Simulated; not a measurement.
# Y2BrSb, a composed functional: a self-consistent calculation at fixed positions

Program: an electronic-structure code (development build), plane waves with its own PAW datasets. The cell is a known structure type with other elements put in, at an estimated volume. It was generated, and needn't be a real material.

## Input

Lengths are in Å, energies in eV and positions fractional. Keys for the starting density, mixing and convergence are left out.

```yaml
crystal:
  lattice:
    - [2.189785, 3.792818, 0.0]
    - [-2.189785, 3.792818, 0.0]
    - [0.0, -2.528545, 7.290961]
  atoms:
    - { symbol: "Y", position: [0.23728, 0.23728, 0.71184] }
    - { symbol: "Y", position: [0.76272, 0.76272, 0.28816] }
    - { symbol: Br, position: [0.0, 0.0, 0.0] }
    - { symbol: Sb, position: [0.5, 0.5, 0.5] }
kpoints:
  mp_grid: { grid: [5, 5, 3], shift: [0.5, 0.5, 0.0] }
magnetization:
  spin_polarized: false
scf:
  occupations: { method: fermi_dirac }
  lower_state_search: "off"
hamiltonian:
  pseudopotentials: { kind: paw }
  xc: { exchange: b88, correlation: lda }
basis:
  ecutwfc: 420
```

## Result

- Free energy: -17214.5804 eV per cell, -4303.6451 eV per atom (its zero depends on the PAW datasets)
- Energy extrapolated to zero smearing: -17214.5339 eV per cell
- Valence electrons: 44
- k-points at the start of the run: 24
- Spin: not polarised

Electrons near each atom are the smooth valence density's integral over a sphere (radii in Å: Y 1.40, Br 1.40, Sb 1.40). The spheres may overlap, only waves up to 11 Å⁻¹ are summed, and the values aren't ionic charges.

| Atom | Electrons |
|---|---|
| Y 1 | 8.90 |
| Y 2 | 8.90 |
| Br 3 | 6.13 |
| Sb 4 | 13.49 |

Long-wave Fourier components of the smooth valence density, as its integral over the cell times exp(-iG·r), in electrons:

| h k l | d, Å | Re | Im |
|---|---|---|---|
| 0 0 1 | 7.291 | -12.2 | 0.00 |
| 1 1 -1 | 3.737 | -5.49 | 0.00 |
| 0 1 0 | 3.737 | -5.50 | 0.00 |
| 1 0 0 | 3.737 | -5.50 | 0.00 |
| 0 0 2 | 3.646 | 2.98 | 0.00 |
| 1 1 0 | 3.583 | 1.69 | 0.00 |
| 0 1 -1 | 3.583 | 1.69 | 0.00 |
| 1 0 -1 | 3.583 | 1.69 | 0.00 |
| 1 1 -2 | 3.116 | 22.7 | 0.00 |
| 0 1 1 | 3.116 | 22.7 | 0.00 |
| 1 0 1 | 3.116 | 22.7 | 0.00 |
| 0 1 -2 | 2.866 | -1.95 | 0.00 |
| 1 1 1 | 2.866 | -1.95 | 0.00 |
| 1 0 -2 | 2.866 | -1.95 | 0.00 |

This state isn't known to be the ground state.
